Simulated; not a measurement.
# Fe2Br4ErNiSi, PBE: a self-consistent calculation at fixed positions

Program: an electronic-structure code (development build), plane waves with its own PAW datasets. The cell is a stack of two films. It was generated, and needn't be a real material.

## Input

Lengths are in Å, energies in eV and positions fractional. Keys for the starting density, mixing and convergence are left out.

```yaml
crystal:
  lattice:
    - [4.109753, -0.047877, -0.054464]
    - [-2.146048, 7.91325, 0.117638]
    - [-0.098899, 0.086208, 7.185931]
  atoms:
    - { symbol: Fe, position: [0.521815, 0.603792, 0.128935] }
    - { symbol: Fe, position: [0.225542, 0.812881, 0.537574] }
    - { symbol: Br, position: [0.135275, 0.789678, 0.163868] }
    - { symbol: Br, position: [0.873958, 0.070025, 0.518537] }
    - { symbol: Br, position: [0.754725, 0.298758, 0.169186] }
    - { symbol: Br, position: [0.500221, 0.631898, 0.591017] }
    - { symbol: Er, position: [0.53092, 0.330956, 0.820896] }
    - { symbol: Ni, position: [0.34084, 0.989775, 0.86573] }
    - { symbol: Si, position: [0.148388, 0.603776, 0.94828] }
kpoints:
  mp_grid: { grid: [5, 3, 3], shift: [0.0, 0.5, 0.5] }
magnetization:
  spin_polarized: false
scf:
  occupations: { method: fermi_dirac, width: 0.0764 }
  lower_state_search: "off"
hamiltonian:
  pseudopotentials: { kind: paw }
  xc: pbe
basis:
  ecutwfc: 420
```

## Result

- Free energy: -38650.4064 eV per cell, -4294.4896 eV per atom (its zero depends on the PAW datasets)
- Energy extrapolated to zero smearing: -38650.0452 eV per cell
- Valence electrons: 104
- k-points at the start of the run: 23
- Spin: not polarised

Electrons near each atom are the smooth valence density's integral over a sphere (radii in Å: Fe 1.40, Br 1.40, Er 1.40, Ni 1.38, Si 1.40). The spheres may overlap, only waves up to 11 Å⁻¹ are summed, and the values aren't ionic charges.

| Atom | Electrons |
|---|---|
| Fe 1 | 15.72 |
| Fe 2 | 15.48 |
| Br 3 | 6.27 |
| Br 4 | 5.97 |
| Br 5 | 6.05 |
| Br 6 | 6.29 |
| Er 7 | 20.02 |
| Ni 8 | 17.12 |
| Si 9 | 3.83 |

Long-wave Fourier components of the smooth valence density, as its integral over the cell times exp(-iG·r), in electrons:

| h k l | d, Å | Re | Im |
|---|---|---|---|
| 0 1 0 | 7.886 | -0.49 | 10.4 |
| 0 0 1 | 7.183 | 13.8 | 18.1 |
| 0 1 1 | 5.372 | 4.28 | -0.85 |
| 0 1 -1 | 5.250 | -24.6 | -24.1 |
| 1 -1 0 | 3.997 | -7.50 | -25.5 |
| 1 0 0 | 3.953 | -33.0 | -18.0 |
| 0 2 0 | 3.943 | -3.59 | 7.88 |
| 0 0 2 | 3.591 | 1.56 | -0.66 |
| 1 -1 -1 | 3.541 | -16.4 | -4.79 |
| 1 0 -1 | 3.493 | -31.1 | 17.1 |
| 0 2 1 | 3.490 | -6.12 | 1.04 |
| 1 -1 1 | 3.447 | 29.8 | -17.4 |
| 1 0 1 | 3.435 | -8.41 | -11.0 |
| 0 2 -1 | 3.423 | 30.2 | -7.84 |

This state isn't known to be the ground state.
